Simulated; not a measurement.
# Sb2Te3, a composed functional: a self-consistent calculation at fixed positions

Program: an electronic-structure code (development build), plane waves with its own PAW datasets. The cell is a crystal's, with a point defect. It was generated, and needn't be a real material.

## Input

Lengths are in Å, energies in eV and positions fractional. Keys for the starting density, mixing and convergence are left out.

```yaml
crystal:
  lattice:
    - [2.078445, 3.74958, -0.034414]
    - [-2.114213, 3.77023, -0.010919]
    - [-0.044018, -2.568922, 10.104399]
  atoms:
    - { symbol: Sb, position: [0.381999, 0.37018, 0.185721] }
    - { symbol: Te, position: [0.58827, 0.603232, 0.809685] }
    - { symbol: Te, position: [0.876281, 0.667902, 0.333118] }
    - { symbol: Sb, position: [0.195311, 0.252938, 0.630135] }
    - { symbol: Te, position: [0.072262, 0.995034, 0.011777] }
kpoints:
  mp_grid: { grid: [5, 5, 2], shift: [0.0, 0.0, 0.0] }
magnetization:
  spin_polarized: false
scf:
  occupations: { method: fermi_dirac }
  lower_state_search: "off"
hamiltonian:
  pseudopotentials: { kind: paw }
  xc: { exchange: r2scan, correlation: pbesol }
basis:
  ecutwfc: 500
```

## Result

- Free energy: -34028.6189 eV per cell, -6805.7238 eV per atom (its zero depends on the PAW datasets)
- Energy extrapolated to zero smearing: -34028.6109 eV per cell
- Valence electrons: 78
- k-points at the start of the run: 26
- Spin: not polarised

Electrons near each atom are the smooth valence density's integral over a sphere (radii in Å: Sb 1.40, Te 1.40). The spheres may overlap, only waves up to 11 Å⁻¹ are summed, and the values aren't ionic charges.

| Atom | Electrons |
|---|---|
| Sb 1 | 13.12 |
| Te 2 | 13.98 |
| Te 3 | 14.23 |
| Sb 4 | 12.88 |
| Te 5 | 14.18 |

Long-wave Fourier components of the smooth valence density, as its integral over the cell times exp(-iG·r), in electrons:

| h k l | d, Å | Re | Im |
|---|---|---|---|
| 0 0 1 | 10.088 | 8.93 | -2.87 |
| 0 0 2 | 5.044 | -12.1 | -2.64 |
| 1 1 -1 | 3.736 | -0.16 | -8.33 |
| 0 1 0 | 3.652 | -10.2 | -1.21 |
| 1 1 0 | 3.638 | -6.13 | -4.69 |
| 1 0 0 | 3.614 | 4.25 | -7.72 |
| 0 1 -1 | 3.570 | 4.94 | -0.04 |
| 1 0 -1 | 3.558 | -4.39 | 3.99 |
| 1 1 -2 | 3.383 | 4.82 | -6.60 |
| 0 0 3 | 3.363 | 9.56 | 2.79 |
| 0 1 1 | 3.312 | 9.82 | 3.88 |
| 1 0 1 | 3.265 | -1.05 | -8.53 |
| 1 1 1 | 3.176 | 42.3 | 1.21 |
| 1 0 -2 | 3.145 | 38.8 | -7.68 |

This state isn't known to be the ground state.
